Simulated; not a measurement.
# Ge4La3Ga2, r2SCAN: a self-consistent calculation at fixed positions

Program: an electronic-structure code (development build), plane waves with its own PAW datasets. The cell is a known structure type with other elements put in, then strained and with its atoms displaced. It was generated, and needn't be a real material.

## Input

Lengths are in Å, energies in eV and positions fractional. Keys for the starting density, mixing and convergence are left out.

```yaml
crystal:
  lattice:
    - [-10.973035, -0.026285, 0.05333]
    - [-0.021933, 0.018412, 4.506757]
    - [-0.723229, 4.382901, 2.27486]
  atoms:
    - { symbol: Ge, position: [0.914572, 0.363252, 0.267255] }
    - { symbol: Ge, position: [0.086463, 0.618414, 0.718403] }
    - { symbol: La, position: [0.628864, 0.364926, 0.253912] }
    - { symbol: La, position: [0.380203, 0.618495, 0.767724] }
    - { symbol: Ga, position: [0.315361, 0.215573, 0.573154] }
    - { symbol: Ga, position: [0.687387, 0.770668, 0.435133] }
    - { symbol: La, position: [0.00335, 0.022965, 0.975195] }
    - { symbol: Ge, position: [0.73599, 0.09601, 0.845812] }
    - { symbol: Ge, position: [0.262758, 0.91085, 0.177176] }
kpoints:
  mp_grid: { grid: [2, 5, 4], shift: [0.5, 0.0, 0.5] }
magnetization:
  spin_polarized: false
scf:
  occupations: { method: cold, width: 0.0614 }
  lower_state_search: "off"
hamiltonian:
  pseudopotentials: { kind: paw }
  xc: r2scan
basis:
  ecutwfc: 500
```

## Result

- Free energy: -43583.2892 eV per cell, -4842.5877 eV per atom (its zero depends on the PAW datasets)
- Energy extrapolated to zero smearing: -43583.2889 eV per cell
- Valence electrons: 115
- k-points at the start of the run: 20
- Spin: not polarised

Electrons near each atom are the smooth valence density's integral over a sphere (radii in Å: Ge 1.40, La 1.40, Ga 1.40). The spheres may overlap, only waves up to 11 Å⁻¹ are summed, and the values aren't ionic charges.

| Atom | Electrons |
|---|---|
| Ge 1 | 12.97 |
| Ge 2 | 13.06 |
| La 3 | 8.49 |
| La 4 | 8.44 |
| Ga 5 | 12.26 |
| Ga 6 | 12.31 |
| La 7 | 8.56 |
| Ge 8 | 12.92 |
| Ge 9 | 12.88 |

Long-wave Fourier components of the smooth valence density, as its integral over the cell times exp(-iG·r), in electrons:

| h k l | d, Å | Re | Im |
|---|---|---|---|
| 1 0 0 | 10.834 | 6.94 | 0.20 |
| 2 0 0 | 5.417 | -20.6 | -0.33 |
| 0 0 1 | 4.375 | -4.37 | 0.48 |
| 1 0 1 | 4.300 | 18.9 | 1.26 |
| 0 1 1 | 4.020 | 9.05 | -2.99 |
| 0 1 0 | 3.993 | 4.41 | -2.47 |
| 1 1 1 | 3.871 | -9.17 | -0.99 |
| 1 0 -1 | 3.851 | 0.59 | 0.68 |
| 1 -1 0 | 3.828 | -12.1 | 0.79 |
| 2 0 1 | 3.702 | 10.7 | 2.84 |
| 1 -1 -1 | 3.674 | 1.60 | 1.22 |
| 1 1 0 | 3.670 | 1.70 | -1.76 |
| 3 0 0 | 3.611 | 35.7 | -1.39 |
| 2 1 1 | 3.360 | -42.6 | -1.17 |

This state isn't known to be the ground state.
